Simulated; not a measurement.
# Ni4Sb4Se4, RPBE: a self-consistent calculation at fixed positions

Program: an electronic-structure code (development build), plane waves with its own PAW datasets. The cell is strained, with displaced atoms. It was generated, and needn't be a real material.

## Input

Lengths are in Å, energies in eV and positions fractional. Keys for the starting density, mixing and convergence are left out.

```yaml
crystal:
  lattice:
    - [6.228963, 0.001781, -0.007382]
    - [0.001781, 6.069566, 0.013441]
    - [-0.007382, 0.013441, 6.213106]
  atoms:
    - { symbol: Ni, position: [0.984926, 0.023037, 0.990818] }
    - { symbol: Ni, position: [0.503846, 0.995573, 0.482018] }
    - { symbol: Ni, position: [0.479673, 0.537611, 0.033317] }
    - { symbol: Ni, position: [0.01573, 0.522458, 0.516679] }
    - { symbol: Sb, position: [0.589576, 0.665178, 0.661825] }
    - { symbol: Sb, position: [0.866698, 0.357183, 0.123146] }
    - { symbol: Sb, position: [0.130457, 0.875182, 0.366946] }
    - { symbol: Sb, position: [0.368735, 0.175904, 0.846751] }
    - { symbol: Se, position: [0.380433, 0.374714, 0.352594] }
    - { symbol: Se, position: [0.116509, 0.649974, 0.918808] }
    - { symbol: Se, position: [0.864777, 0.085842, 0.625259] }
    - { symbol: Se, position: [0.621791, 0.835075, 0.118131] }
kpoints:
  mp_grid: { grid: [3, 3, 3], shift: [0.0, 0.0, 0.0] }
magnetization:
  spin_polarized: false
scf:
  occupations: { method: fermi_dirac, width: 0.0275 }
  lower_state_search: "off"
hamiltonian:
  pseudopotentials: { kind: paw }
  xc: rpbe
basis:
  ecutwfc: 420
```

## Result

- Free energy: -71252.6789 eV per cell, -5937.7232 eV per atom (its zero depends on the PAW datasets)
- Energy extrapolated to zero smearing: -71252.6668 eV per cell
- Valence electrons: 196
- k-points at the start of the run: 14
- Spin: not polarised

Electrons near each atom are the smooth valence density's integral over a sphere (radii in Å: Ni 1.38, Sb 1.40, Se 1.40). The spheres may overlap, only waves up to 11 Å⁻¹ are summed, and the values aren't ionic charges.

| Atom | Electrons |
|---|---|
| Ni 1 | 17.87 |
| Ni 2 | 17.87 |
| Ni 3 | 18.29 |
| Ni 4 | 17.42 |
| Sb 5 | 13.08 |
| Sb 6 | 13.09 |
| Sb 7 | 13.13 |
| Sb 8 | 12.99 |
| Se 9 | 15.05 |
| Se 10 | 15.08 |
| Se 11 | 15.06 |
| Se 12 | 15.25 |

Long-wave Fourier components of the smooth valence density, as its integral over the cell times exp(-iG·r), in electrons:

| h k l | d, Å | Re | Im |
|---|---|---|---|
| 1 0 0 | 6.229 | -2.91 | -2.89 |
| 0 0 1 | 6.213 | 5.28 | -3.73 |
| 0 1 0 | 6.069 | 1.82 | 9.35 |
| 1 0 -1 | 4.404 | 5.10 | -5.17 |
| 1 0 1 | 4.394 | -0.09 | 8.73 |
| 0 1 1 | 4.351 | -7.89 | 9.98 |
| 1 1 0 | 4.348 | 3.89 | 7.99 |
| 1 -1 0 | 4.346 | 6.54 | 15.7 |
| 0 1 -1 | 4.332 | -8.40 | -2.05 |
| 1 -1 -1 | 3.569 | 31.9 | 6.07 |
| 1 1 1 | 3.565 | 28.4 | -9.96 |
| 1 1 -1 | 3.560 | 33.6 | -4.91 |
| 1 -1 1 | 3.553 | 28.4 | 6.36 |
| 2 0 0 | 3.115 | 57.1 | 3.53 |

This state isn't known to be the ground state.
